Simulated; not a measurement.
# Ge2Fe2Sm, PBE: a self-consistent calculation at fixed positions

Program: an electronic-structure code (development build), plane waves with its own PAW datasets. The cell is a known structure type with other elements put in, at an estimated volume. It was generated, and needn't be a real material.

## Input

Lengths are in Å, energies in eV and positions fractional. Keys for the starting density, mixing and convergence are left out.

```yaml
crystal:
  lattice:
    - [0.0, 4.168456, 0.0]
    - [4.168456, 0.0, 0.0]
    - [2.0842275, 2.0842275, -4.89539738]
  atoms:
    - { symbol: Ge, position: [0.3664, 0.3664, 0.2672] }
    - { symbol: Ge, position: [0.6336, 0.6336, 0.7328] }
    - { symbol: Fe, position: [0.75, 0.25, 0.5], spin: 4.0 }
    - { symbol: Fe, position: [0.25, 0.75, 0.5], spin: 4.0 }
    - { symbol: Sm, position: [0.0, 0.0, 0.0], spin: 5.0 }
kpoints:
  mp_grid: { grid: [5, 5, 4], shift: [0.0, 0.0, 0.0] }
magnetization:
  spin_polarized: true
scf:
  occupations: { method: fermi_dirac }
hamiltonian:
  pseudopotentials: { kind: paw }
  xc: pbe
basis:
  ecutwfc: 420
```

## Result

- Free energy: -25797.4304 eV per cell, -5159.4861 eV per atom (its zero depends on the PAW datasets)
- Energy extrapolated to zero smearing: -25797.2491 eV per cell
- Valence electrons: 76
- k-points at the start of the run: 51 (the crystal's symmetry wasn't imposed)
- Spin: collinear
- Total spin moment of the cell: about 5.7 μB

Electrons near each atom are the smooth valence density's integral over a sphere (radii in Å: Ge 1.40, Fe 1.40, Sm 1.40). The spheres may overlap, only waves up to 11 Å⁻¹ are summed, and the values aren't ionic charges. The spin moments are the program's own, from other spheres that don't overlap.

| Atom | Electrons | Spin moment, μB |
|---|---|---|
| Ge 1 | 13.40 | -0.01 |
| Ge 2 | 13.40 | -0.01 |
| Fe 3 | 15.92 | 1.44 |
| Fe 4 | 15.92 | -1.51 |
| Sm 5 | 13.75 | 5.54 |

Long-wave Fourier components of the smooth valence density, as its integral over the cell times exp(-iG·r), in electrons:

| h k l | d, Å | Re | Im |
|---|---|---|---|
| 0 0 1 | 4.895 | -18.3 | 0.00 |
| 0 1 0 | 3.835 | -3.95 | 0.00 |
| 1 0 0 | 3.835 | -3.95 | 0.00 |
| 0 1 1 | 3.835 | -3.95 | 0.00 |
| 1 0 1 | 3.835 | -3.95 | 0.00 |
| 1 -1 0 | 2.947 | 5.04 | 0.00 |
| 1 1 1 | 2.947 | 5.04 | 0.00 |
| 0 1 -1 | 2.570 | 21.7 | 0.00 |
| 1 0 -1 | 2.570 | 21.7 | 0.00 |
| 0 1 2 | 2.570 | 21.7 | 0.00 |
| 1 0 2 | 2.570 | 21.7 | 0.00 |
| 1 1 0 | 2.525 | 25.8 | 0.00 |
| 1 -1 1 | 2.525 | 25.8 | 0.00 |
| 1 -1 -1 | 2.525 | 25.8 | 0.00 |

This state isn't known to be the ground state. An open f shell has many self-consistent states, and a run often ends in a higher one.
